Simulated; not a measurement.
# Sb3Ti2Cu, a composed functional: a self-consistent calculation at fixed positions

Program: an electronic-structure code (development build), plane waves with its own PAW datasets. The cell is a slab in vacuum. It was generated, and needn't be a real material.

## Input

Lengths are in Å, energies in eV and positions fractional. Keys for the starting density, mixing and convergence are left out.

```yaml
crystal:
  lattice:
    - [3.996309, 0.0, 0.0]
    - [-0.062108, -8.803216, 0.0]
    - [0.0, 0.0, 18.98199278]
  atoms:
    - { symbol: Sb, position: [0.496894, 0.380778, 0.44779282] }
    - { symbol: Sb, position: [0.994885, 0.618952, 0.55160982] }
    - { symbol: Ti, position: [0.502261, 0.734855, 0.44795668] }
    - { symbol: Ti, position: [0.988333, 0.268017, 0.55220718] }
    - { symbol: Sb, position: [0.491213, 0.993837, 0.54986195] }
    - { symbol: Cu, position: [0.01241, 0.997579, 0.44795061] }
kpoints:
  mp_grid: { grid: [5, 2, 1], shift: [0.0, 0.5, 0.0] }
magnetization:
  spin_polarized: false
scf:
  occupations: { method: gaussian, width: 0.0135 }
  lower_state_search: "off"
hamiltonian:
  pseudopotentials: { kind: paw }
  xc:
    exchange: { pbe: { weight: 1.0, kappa: 0.891, mu: 0.2254 } }
    correlation: pbe
efield:
  axis: 3
  dipole_correction: true
basis:
  ecutwfc: 420
```

## Result

- Free energy: -31102.8870 eV per cell, -5183.8145 eV per atom (its zero depends on the PAW datasets)
- Energy extrapolated to zero smearing: -31102.8859 eV per cell
- Valence electrons: 88
- k-points at the start of the run: 5
- Spin: not polarised

Electrons near each atom are the smooth valence density's integral over a sphere (radii in Å: Sb 1.40, Ti 1.40, Cu 1.40). The spheres may overlap, only waves up to 11 Å⁻¹ are summed, and the values aren't ionic charges.

| Atom | Electrons |
|---|---|
| Sb 1 | 12.95 |
| Sb 2 | 12.97 |
| Ti 3 | 10.46 |
| Ti 4 | 10.48 |
| Sb 5 | 13.00 |
| Cu 6 | 18.16 |

Long-wave Fourier components of the smooth valence density, as its integral over the cell times exp(-iG·r), in electrons:

| h k l | d, Å | Re | Im |
|---|---|---|---|
| 0 0 1 | 18.982 | -82.2 | -1.55 |
| 0 0 2 | 9.491 | 66.3 | 3.03 |
| 0 1 0 | 8.803 | 9.54 | 0.85 |
| 0 1 1 | 7.986 | -8.28 | -2.46 |
| 0 1 -1 | 7.986 | -9.86 | 0.85 |
| 0 1 2 | 6.454 | 6.19 | 3.89 |
| 0 1 -2 | 6.454 | 9.23 | -2.53 |
| 0 0 3 | 6.327 | -44.0 | -4.29 |
| 0 1 3 | 5.138 | -3.45 | -5.04 |
| 0 1 -3 | 5.138 | -7.71 | 4.02 |
| 0 0 4 | 4.745 | 19.6 | 5.14 |
| 0 2 0 | 4.402 | 12.0 | 1.75 |
| 0 2 1 | 4.288 | -5.26 | -3.40 |
| 0 2 -1 | 4.288 | -17.3 | 0.14 |

This state isn't known to be the ground state.
